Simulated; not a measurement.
# Se4Er2Rb2, r2SCAN +U: a self-consistent calculation at fixed positions

Program: an electronic-structure code (development build), plane waves with its own PAW datasets. The cell matches entry 4318777 of the Crystallography Open Database, at 1.021 times its volume per atom.

## Input

Lengths are in Å, energies in eV and positions fractional. Keys for the starting density, mixing and convergence are left out.

```yaml
crystal:
  lattice:
    - [2.09164629, -1.20760713, 15.82779226]
    - [-2.09164629, 1.2076172, 7.91389613]
    - [2.09164629, 3.62284154, 0.0]
  atoms:
    - { symbol: Se, position: [0.2322, 0.2322, 0.0] }
    - { symbol: Se, position: [0.7322, 0.2322, 0.5] }
    - { symbol: Se, position: [0.2678, 0.7678, 0.5] }
    - { symbol: Se, position: [0.7678, 0.7678, 0.0] }
    - { symbol: Er, position: [0.0, 0.5, 0.5], spin: 3.0 }
    - { symbol: Er, position: [0.5, 0.5, 0.0], spin: -3.0 }
    - { symbol: Rb, position: [0.0, 0.0, 0.0] }
    - { symbol: Rb, position: [0.5, 0.0, 0.5] }
kpoints:
  mp_grid: { grid: [3, 5, 4], shift: [0.0, 0.0, 0.0] }
magnetization:
  spin_polarized: true
scf:
  occupations: { method: fermi_dirac, width: 0.0304 }
hamiltonian:
  pseudopotentials: { kind: paw }
  xc: r2scan
  hubbard:
    projectors: all-electron-ortho-atomic
    sites: [{ species: Er, l: f, u: 7.72, j: 0.77 }]
basis:
  ecutwfc: 500
```

## Result

- Free energy: -52685.4980 eV per cell, -6585.6872 eV per atom (its zero depends on the PAW datasets)
- Energy extrapolated to zero smearing: -52685.4980 eV per cell
- Valence electrons: 126
- k-points at the start of the run: 24
- Spin: collinear
- Total spin moment of the cell: about 0.0 μB

Electrons near each atom are the smooth valence density's integral over a sphere (radii in Å: Se 1.40, Er 1.40, Rb 1.40). The spheres may overlap, only waves up to 11 Å⁻¹ are summed, and the values aren't ionic charges. The spin moments are the program's own, from other spheres that don't overlap.

| Atom | Electrons | Spin moment, μB |
|---|---|---|
| Se 1 | 15.17 | -0.01 |
| Se 2 | 15.17 | 0.01 |
| Se 3 | 15.17 | 0.01 |
| Se 4 | 15.17 | -0.01 |
| Er 5 | 19.67 | 3.02 |
| Er 6 | 19.67 | -3.02 |
| Rb 7 | 7.45 | 0.00 |
| Rb 8 | 7.45 | 0.00 |

Long-wave Fourier components of the smooth valence density, as its integral over the cell times exp(-iG·r), in electrons:

| h k l | d, Å | Re | Im |
|---|---|---|---|
| 2 1 0 | 7.914 | -44.9 | 0.00 |
| 4 2 0 | 3.957 | 4.13 | 0.00 |
| 1 0 -1 | 3.581 | -16.0 | 0.00 |
| 1 0 1 | 3.581 | -16.0 | 0.00 |
| 0 1 0 | 3.581 | -16.0 | 0.00 |
| 1 1 -1 | 3.465 | -5.71 | 0.00 |
| 1 1 1 | 3.465 | -5.71 | 0.00 |
| 2 0 0 | 3.465 | -5.71 | 0.00 |
| 3 1 -1 | 3.092 | 78.2 | 0.00 |
| 3 1 1 | 3.092 | 78.2 | 0.00 |
| 2 2 0 | 3.092 | 78.2 | 0.00 |
| 3 2 -1 | 2.880 | 2.64 | 0.00 |
| 3 2 1 | 2.880 | 2.64 | 0.00 |
| 4 1 0 | 2.880 | 2.64 | 0.00 |

This state isn't known to be the ground state. An open f shell has many self-consistent states, and a run often ends in a higher one.
